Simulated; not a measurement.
# Ba3Bi3Na3, PBEsol: a self-consistent calculation at fixed positions

Program: an electronic-structure code (development build), plane waves with its own PAW datasets. The cell matches entry 1535327 of the Crystallography Open Database, at 1.016 times its volume per atom.

## Input

Lengths are in Å, energies in eV and positions fractional. Keys for the starting density, mixing and convergence are left out.

```yaml
crystal:
  lattice:
    - [4.318706, 7.480214, 0.0]
    - [-4.318706, 7.480214, 0.0]
    - [0.0, 0.0, 5.118504]
  atoms:
    - { symbol: Ba, position: [0.4195, 0.5805, 0.0] }
    - { symbol: Ba, position: [0.5805, 0.0, 0.0] }
    - { symbol: Ba, position: [0.0, 0.4195, 0.0] }
    - { symbol: Bi, position: [0.0, 0.0, 0.0] }
    - { symbol: Na, position: [0.241, 0.0, 0.5] }
    - { symbol: Na, position: [0.0, 0.759, 0.5] }
    - { symbol: Na, position: [0.759, 0.241, 0.5] }
    - { symbol: Bi, position: [0.6667, 0.6666, 0.5] }
    - { symbol: Bi, position: [0.3333, 0.3334, 0.5] }
kpoints:
  mp_grid: { grid: [3, 3, 4], shift: [0.0, 0.0, 0.5] }
magnetization:
  spin_polarized: false
scf:
  occupations: { method: fermi_dirac }
  lower_state_search: "off"
hamiltonian:
  pseudopotentials: { kind: paw }
  xc: pbesol
basis:
  ecutwfc: 420
```

## Result

- Free energy: -58748.6586 eV per cell, -6527.6287 eV per atom (its zero depends on the PAW datasets)
- Energy extrapolated to zero smearing: -58748.6574 eV per cell
- Valence electrons: 102
- k-points at the start of the run: 8
- Spin: not polarised

Electrons near each atom are the smooth valence density's integral over a sphere (radii in Å: Ba 1.40, Bi 1.40, Na 1.40). The spheres may overlap, only waves up to 11 Å⁻¹ are summed, and the values aren't ionic charges.

| Atom | Electrons |
|---|---|
| Ba 1 | 7.35 |
| Ba 2 | 7.35 |
| Ba 3 | 7.35 |
| Bi 4 | 12.94 |
| Na 5 | 8.27 |
| Na 6 | 8.27 |
| Na 7 | 8.27 |
| Bi 8 | 12.96 |
| Bi 9 | 12.96 |

Long-wave Fourier components of the smooth valence density, as its integral over the cell times exp(-iG·r), in electrons:

| h k l | d, Å | Re | Im |
|---|---|---|---|
| 0 1 0 | 7.480 | 3.22 | 0.00 |
| 1 0 0 | 7.480 | 3.24 | 0.00 |
| 1 1 0 | 7.480 | 3.24 | 0.00 |
| 0 0 1 | 5.119 | -16.0 | 0.00 |
| 1 2 0 | 4.319 | 19.3 | -3.94 |
| 1 -1 0 | 4.319 | 19.3 | -3.94 |
| 2 1 0 | 4.319 | 19.3 | 3.94 |
| 0 1 1 | 4.224 | 9.04 | 0.00 |
| 0 1 -1 | 4.224 | 9.04 | 0.00 |
| 1 0 1 | 4.224 | 9.03 | 0.00 |
| 1 0 -1 | 4.224 | 9.03 | 0.00 |
| 1 1 1 | 4.224 | 9.03 | 0.00 |
| 1 1 -1 | 4.224 | 9.03 | 0.00 |
| 0 2 0 | 3.740 | 2.73 | 0.00 |

This state isn't known to be the ground state.
